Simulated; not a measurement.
# Ge4Ca2Be4, PBE: a self-consistent calculation at fixed positions

Program: an electronic-structure code (development build), plane waves with its own PAW datasets. The cell matches entry 7222659 of the Crystallography Open Database, at 0.993 times its volume per atom.

## Input

Lengths are in Å, energies in eV and positions fractional. Keys for the starting density, mixing and convergence are left out.

```yaml
crystal:
  lattice:
    - [4.010777, 0.0, 0.0]
    - [0.0, 4.010777, 0.0]
    - [0.0, 0.0, 9.897241]
  atoms:
    - { symbol: Ge, position: [0.25, 0.25, 0.368] }
    - { symbol: Ge, position: [0.75, 0.75, 0.632] }
    - { symbol: Ca, position: [0.25, 0.25, 0.749] }
    - { symbol: Ca, position: [0.75, 0.75, 0.251] }
    - { symbol: Be, position: [0.25, 0.25, 0.108] }
    - { symbol: Be, position: [0.75, 0.75, 0.892] }
    - { symbol: Ge, position: [0.75, 0.25, 0.0] }
    - { symbol: Ge, position: [0.25, 0.75, 0.0] }
    - { symbol: Be, position: [0.75, 0.25, 0.5] }
    - { symbol: Be, position: [0.25, 0.75, 0.5] }
kpoints:
  mp_grid: { grid: [5, 5, 2], shift: [0.0, 0.0, 0.0] }
magnetization:
  spin_polarized: false
scf:
  occupations: { method: cold, width: 0.0433 }
  lower_state_search: "off"
hamiltonian:
  pseudopotentials: { kind: paw }
  xc: pbe
basis:
  ecutwfc: 420
```

## Result

- Free energy: -21186.7141 eV per cell, -2118.6714 eV per atom (its zero depends on the PAW datasets)
- Energy extrapolated to zero smearing: -21186.7136 eV per cell
- Valence electrons: 84
- k-points at the start of the run: 12
- Spin: not polarised

Electrons near each atom are the smooth valence density's integral over a sphere (radii in Å: Ge 1.40, Ca 1.40, Be 1.31). The spheres may overlap, only waves up to 11 Å⁻¹ are summed, and the values aren't ionic charges.

| Atom | Electrons |
|---|---|
| Ge 1 | 13.09 |
| Ge 2 | 13.09 |
| Ca 3 | 8.51 |
| Ca 4 | 8.51 |
| Be 5 | 2.17 |
| Be 6 | 2.17 |
| Ge 7 | 13.18 |
| Ge 8 | 13.18 |
| Be 9 | 1.85 |
| Be 10 | 1.85 |

Long-wave Fourier components of the smooth valence density, as its integral over the cell times exp(-iG·r), in electrons:

| h k l | d, Å | Re | Im |
|---|---|---|---|
| 0 0 1 | 9.897 | 7.79 | 0.00 |
| 0 0 2 | 4.949 | 9.46 | 0.00 |
| 0 1 1 | 3.717 | -4.05 | 0.00 |
| 0 1 -1 | 3.717 | 4.05 | 0.00 |
| 1 0 1 | 3.717 | -4.05 | 0.00 |
| 1 0 -1 | 3.717 | 4.05 | 0.00 |
| 0 0 3 | 3.299 | 34.8 | 0.00 |
| 0 1 2 | 3.116 | 18.3 | 0.00 |
| 0 1 -2 | 3.116 | -18.3 | 0.00 |
| 1 0 2 | 3.116 | 18.3 | 0.00 |
| 1 0 -2 | 3.116 | -18.3 | 0.00 |
| 1 1 0 | 2.836 | -10.6 | 0.00 |
| 1 -1 0 | 2.836 | 10.6 | 0.00 |
| 1 1 1 | 2.726 | 29.2 | 0.00 |

This state isn't known to be the ground state.
